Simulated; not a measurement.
# CuKCl3, a composed functional: a self-consistent calculation at fixed positions

Program: an electronic-structure code (development build), plane waves with its own PAW datasets. The cell is a known structure type with other elements put in, at an estimated volume. It was generated, and needn't be a real material.

## Input

Lengths are in Å, energies in eV and positions fractional. Keys for the starting density, mixing and convergence are left out.

```yaml
crystal:
  lattice:
    - [5.27046, 0.0, 0.0]
    - [0.0, 5.27046, 0.0]
    - [0.0, 0.0, 5.27046]
  atoms:
    - { symbol: Cu, position: [0.5, 0.5, 0.5], spin: 1.0 }
    - { symbol: K, position: [0.0, 0.0, 0.0], spin: 0.0 }
    - { symbol: Cl, position: [0.5, 0.5, 0.0], spin: 0.0 }
    - { symbol: Cl, position: [0.0, 0.5, 0.5], spin: 0.0 }
    - { symbol: Cl, position: [0.5, 0.0, 0.5], spin: 0.0 }
kpoints:
  mp_grid: { grid: [2, 2, 2], shift: [0, 0, 0] }
magnetization:
  spin_polarized: true
scf:
  occupations: { method: fermi_dirac }
  lower_state_search: full
hamiltonian:
  pseudopotentials: { kind: paw }
  xc:
    exchange: hjs_pbesol
    correlation: pbesol
    exx: { coeff: 0.245, omega: 0.189 }
basis:
  ecutwfc: 420
```

## Result

The hybrid ran on the mesh above. Its free energy and density were then corrected to a 4×4×4 mesh, by adding the change that a PBEsol run showed between the two meshes.

- Free energy: -11326.3086 eV per cell, -2265.2617 eV per atom (its zero depends on the PAW datasets)
- Valence electrons: 49
- Spin: collinear
- Total spin moment of the cell: about 0.2 μB

Electrons near each atom are the smooth valence density's integral over a sphere (radii in Å: Cu 1.40, K 1.40, Cl 1.28). The spheres may overlap, only waves up to 11 Å⁻¹ are summed, and the values aren't ionic charges. The spin moments are the program's own, from other spheres that don't overlap.

| Atom | Electrons | Spin moment, μB |
|---|---|---|
| Cu 1 | 17.93 | 0.12 |
| K 2 | 7.71 | 0.00 |
| Cl 3 | 6.12 | 0.07 |
| Cl 4 | 6.12 | 0.07 |
| Cl 5 | 6.10 | 0.00 |

Long-wave Fourier components of the smooth valence density, as its integral over the cell times exp(-iG·r), in electrons:

| h k l | d, Å | Re | Im |
|---|---|---|---|
| 0 0 1 | 5.271 | -15.7 | 0.00 |
| 0 1 0 | 5.271 | -15.7 | 0.00 |
| 1 0 0 | 5.271 | -15.7 | 0.00 |
| 0 1 1 | 3.727 | 17.0 | 0.00 |
| 0 1 -1 | 3.727 | 17.0 | 0.00 |
| 1 0 1 | 3.727 | 17.0 | 0.00 |
| 1 0 -1 | 3.727 | 17.0 | 0.00 |
| 1 1 0 | 3.727 | 17.0 | 0.00 |
| 1 -1 0 | 3.727 | 17.0 | 0.00 |
| 1 1 1 | 3.043 | 1.21 | 0.00 |
| 1 1 -1 | 3.043 | 1.21 | 0.00 |
| 1 -1 1 | 3.043 | 1.21 | 0.00 |
| 1 -1 -1 | 3.043 | 1.21 | 0.00 |
| 0 0 2 | 2.635 | 26.5 | 0.00 |

This state isn't known to be the ground state.
